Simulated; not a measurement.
# Os2B5N3Ca3, r2SCAN: a self-consistent calculation at fixed positions

Program: an electronic-structure code (development build), plane waves with its own PAW datasets. The cell is a stack of two films. It was generated, and needn't be a real material.

## Input

Lengths are in Å, energies in eV and positions fractional. Keys for the starting density, mixing and convergence are left out.

```yaml
crystal:
  lattice:
    - [3.153676, -0.013177, -0.001924]
    - [0.016895, -4.113219, 0.007255]
    - [-0.00756, -0.022235, 12.680984]
  atoms:
    - { symbol: Os, position: [0.466652, 0.677205, 0.217341] }
    - { symbol: Os, position: [0.990781, 0.116575, 0.124656] }
    - { symbol: B, position: [0.436057, 0.442483, 0.04874] }
    - { symbol: B, position: [0.484134, 0.856751, 0.042822] }
    - { symbol: B, position: [0.952513, 0.936393, 0.290522] }
    - { symbol: B, position: [0.974746, 0.311913, 0.278916] }
    - { symbol: "N", position: [0.200533, 0.81217, 0.485927] }
    - { symbol: "N", position: [0.170491, 0.84206, 0.692299] }
    - { symbol: Ca, position: [0.65663, 0.33382, 0.444309] }
    - { symbol: Ca, position: [0.649322, 0.346013, 0.713042] }
    - { symbol: "N", position: [0.644353, 0.347584, 0.906109] }
    - { symbol: Ca, position: [0.154076, 0.805773, 0.895946] }
    - { symbol: B, position: [0.161697, 0.838886, 0.588631] }
kpoints:
  mp_grid: { grid: [6, 5, 2], shift: [0.0, 0.0, 0.0] }
magnetization:
  spin_polarized: false
scf:
  occupations: { method: gaussian, width: 0.099 }
  lower_state_search: "off"
hamiltonian:
  pseudopotentials: { kind: paw }
  xc: r2scan
basis:
  ecutwfc: 500
```

## Result

- Free energy: -30198.2432 eV per cell, -2322.9418 eV per atom (its zero depends on the PAW datasets)
- Energy extrapolated to zero smearing: -30198.2334 eV per cell
- Valence electrons: 92
- k-points at the start of the run: 32
- Spin: not polarised

Electrons near each atom are the smooth valence density's integral over a sphere (radii in Å: Os 1.40, B 1.15, N 1.02, Ca 1.40). The spheres may overlap, only waves up to 11 Å⁻¹ are summed, and the values aren't ionic charges.

| Atom | Electrons |
|---|---|
| Os 1 | 15.20 |
| Os 2 | 15.31 |
| B 3 | 2.92 |
| B 4 | 3.21 |
| B 5 | 3.33 |
| B 6 | 3.26 |
| N 7 | 5.10 |
| N 8 | 5.16 |
| Ca 9 | 8.56 |
| Ca 10 | 8.51 |
| N 11 | 4.64 |
| Ca 12 | 8.77 |
| B 13 | 4.66 |

Long-wave Fourier components of the smooth valence density, as its integral over the cell times exp(-iG·r), in electrons:

| h k l | d, Å | Re | Im |
|---|---|---|---|
| 0 0 1 | 12.681 | 9.84 | -13.1 |
| 0 0 2 | 6.340 | -7.99 | -10.2 |
| 0 0 3 | 4.227 | -12.6 | -0.68 |
| 0 1 0 | 4.113 | 1.60 | 3.14 |
| 0 1 1 | 3.917 | 6.17 | -1.44 |
| 0 1 -1 | 3.908 | 3.51 | 2.11 |
| 0 1 2 | 3.456 | 2.51 | -11.6 |
| 0 1 -2 | 3.445 | 5.12 | 3.08 |
| 0 0 4 | 3.170 | -0.03 | 21.7 |
| 1 0 0 | 3.154 | -1.71 | -1.85 |
| 1 0 -1 | 3.061 | 3.25 | -3.32 |
| 1 0 1 | 3.059 | 4.54 | -1.56 |
| 0 1 3 | 2.953 | -20.6 | -5.53 |
| 0 1 -3 | 2.943 | 15.9 | 0.38 |

This state isn't known to be the ground state.
